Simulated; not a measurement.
# LaPd2Si2, PBE with spin-orbit coupling: a self-consistent calculation at fixed positions

Program: an electronic-structure code (development build), plane waves with its own PAW datasets. The cell is strained, with displaced atoms. It was generated, and needn't be a real material.

## Input

Lengths are in Å, energies in eV and positions fractional. Keys for the starting density, mixing and convergence are left out.

```yaml
crystal:
  lattice:
    - [-0.014532, 4.244937, -0.041658]
    - [4.452127, -0.014532, 0.047324]
    - [2.16423, 2.163236, -4.949838]
  atoms:
    - { symbol: La, position: [0.984326, 0.978432, 0.042971] }
    - { symbol: Pd, position: [0.809384, 0.219498, 0.490976], spin: 1, spin_axis: [0.3719, 0.37173, -0.85059] }
    - { symbol: Pd, position: [0.352217, 0.714793, 0.529201], spin: 1, spin_axis: [0.3719, 0.37173, -0.85059] }
    - { symbol: Si, position: [0.334516, 0.3492, 0.21358] }
    - { symbol: Si, position: [0.603505, 0.587707, 0.79363] }
kpoints:
  mp_grid: { grid: [5, 5, 4], shift: [0.5, 0.0, 0.5] }
magnetization:
  noncollinear: true
  spin_orbit: true
scf:
  occupations: { method: fermi_dirac }
hamiltonian:
  pseudopotentials: { kind: paw_fr }
  xc: pbe
basis:
  ecutwfc: 420
```

## Result

- Free energy: -21479.3305 eV per cell, -4295.8661 eV per atom (its zero depends on the PAW datasets)
- Energy extrapolated to zero smearing: -21479.2971 eV per cell
- Valence electrons: 55
- k-points at the start of the run: 100
- Spin: spinor wavefunctions, with every site's spin moment under 0.01 μB

Electrons near each atom are the smooth valence density's integral over a sphere (radii in Å: La 1.40, Pd 1.40, Si 1.40). The spheres may overlap, only waves up to 11 Å⁻¹ are summed, and the values aren't ionic charges.

| Atom | Electrons |
|---|---|
| La 1 | 8.27 |
| Pd 2 | 17.52 |
| Pd 3 | 17.50 |
| Si 4 | 3.99 |
| Si 5 | 3.99 |

Long-wave Fourier components of the smooth valence density, as the integral over the cell of the density times exp(-iG·r), in electrons:

| h k l | d, Å | Re | Im |
|---|---|---|---|
| 0 0 1 | 4.951 | -21.8 | -0.09 |
| 0 1 0 | 4.093 | 2.66 | 0.12 |
| 0 1 1 | 4.028 | -0.36 | -1.84 |
| 1 0 1 | 3.929 | 8.26 | -5.41 |
| 1 0 0 | 3.874 | 0.04 | 1.86 |
| 1 -1 0 | 3.082 | -11.2 | 15.4 |
| 1 1 1 | 3.062 | -15.3 | 8.99 |
| 0 1 -1 | 2.679 | 6.34 | 2.18 |
| 1 -1 1 | 2.651 | 17.8 | -15.1 |
| 1 0 2 | 2.630 | -3.19 | 3.28 |
| 0 1 2 | 2.624 | 7.79 | -0.78 |
| 1 1 0 | 2.605 | 22.4 | -5.44 |
| 1 1 2 | 2.603 | 20.9 | -8.67 |
| 1 -1 -1 | 2.583 | 19.2 | -11.7 |

This state isn't known to be the ground state.
